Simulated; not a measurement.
# Mo6Os2, PBE: a self-consistent calculation at fixed positions

Program: an electronic-structure code (development build), plane waves with its own PAW datasets. The cell is strained, with displaced atoms. It was generated, and needn't be a real material.

## Input

Lengths are in Å, energies in eV and positions fractional. Keys for the starting density, mixing and convergence are left out.

```yaml
crystal:
  lattice:
    - [5.003844, 0.054034, 0.025719]
    - [0.054034, 5.099586, -0.017635]
    - [0.025719, -0.017635, 5.089511]
  atoms:
    - { symbol: Mo, position: [0.246032, 0.995528, 0.493251] }
    - { symbol: Mo, position: [0.507158, 0.755076, 0.015754] }
    - { symbol: Mo, position: [0.74307, 0.001908, 0.502585] }
    - { symbol: Mo, position: [0.504762, 0.250762, 0.008966] }
    - { symbol: Mo, position: [0.984138, 0.496524, 0.745477] }
    - { symbol: Mo, position: [0.009559, 0.49707, 0.24106] }
    - { symbol: Os, position: [0.999895, 0.012, 0.997194] }
    - { symbol: Os, position: [0.494846, 0.515994, 0.498016] }
kpoints:
  mp_grid: { grid: [4, 4, 4], shift: [0.0, 0.0, 0.5] }
magnetization:
  spin_polarized: false
scf:
  occupations: { method: fermi_dirac }
  lower_state_search: "off"
hamiltonian:
  pseudopotentials: { kind: paw }
  xc: pbe
basis:
  ecutwfc: 420
```

## Result

- Free energy: -52504.8418 eV per cell, -6563.1052 eV per atom (its zero depends on the PAW datasets)
- Energy extrapolated to zero smearing: -52504.6932 eV per cell
- Valence electrons: 116
- k-points at the start of the run: 32
- Spin: not polarised

Electrons near each atom are the smooth valence density's integral over a sphere (radii in Å: Mo 1.40, Os 1.40). The spheres may overlap, only waves up to 11 Å⁻¹ are summed, and the values aren't ionic charges.

| Atom | Electrons |
|---|---|
| Mo 1 | 12.79 |
| Mo 2 | 12.76 |
| Mo 3 | 12.78 |
| Mo 4 | 12.76 |
| Mo 5 | 12.74 |
| Mo 6 | 12.76 |
| Os 7 | 14.91 |
| Os 8 | 14.91 |

Long-wave Fourier components of the smooth valence density, as its integral over the cell times exp(-iG·r), in electrons:

| h k l | d, Å | Re | Im |
|---|---|---|---|
| 0 1 0 | 5.099 | 0.33 | 0.05 |
| 0 0 1 | 5.089 | 0.25 | -1.95 |
| 1 0 0 | 5.003 | -0.27 | 0.86 |
| 0 1 -1 | 3.615 | 2.59 | -2.13 |
| 1 1 0 | 3.610 | 2.96 | -2.24 |
| 0 1 1 | 3.589 | 3.49 | -2.02 |
| 1 0 1 | 3.586 | 1.67 | 2.68 |
| 1 0 -1 | 3.549 | 5.50 | -0.72 |
| 1 -1 0 | 3.533 | 2.37 | 2.20 |
| 1 1 1 | 2.948 | -0.23 | 0.12 |
| 1 1 -1 | 2.941 | -1.17 | -0.09 |
| 1 -1 1 | 2.919 | 1.24 | -0.44 |
| 1 -1 -1 | 2.886 | -0.85 | -0.49 |
| 0 2 0 | 2.549 | 27.5 | -1.44 |

This state isn't known to be the ground state.
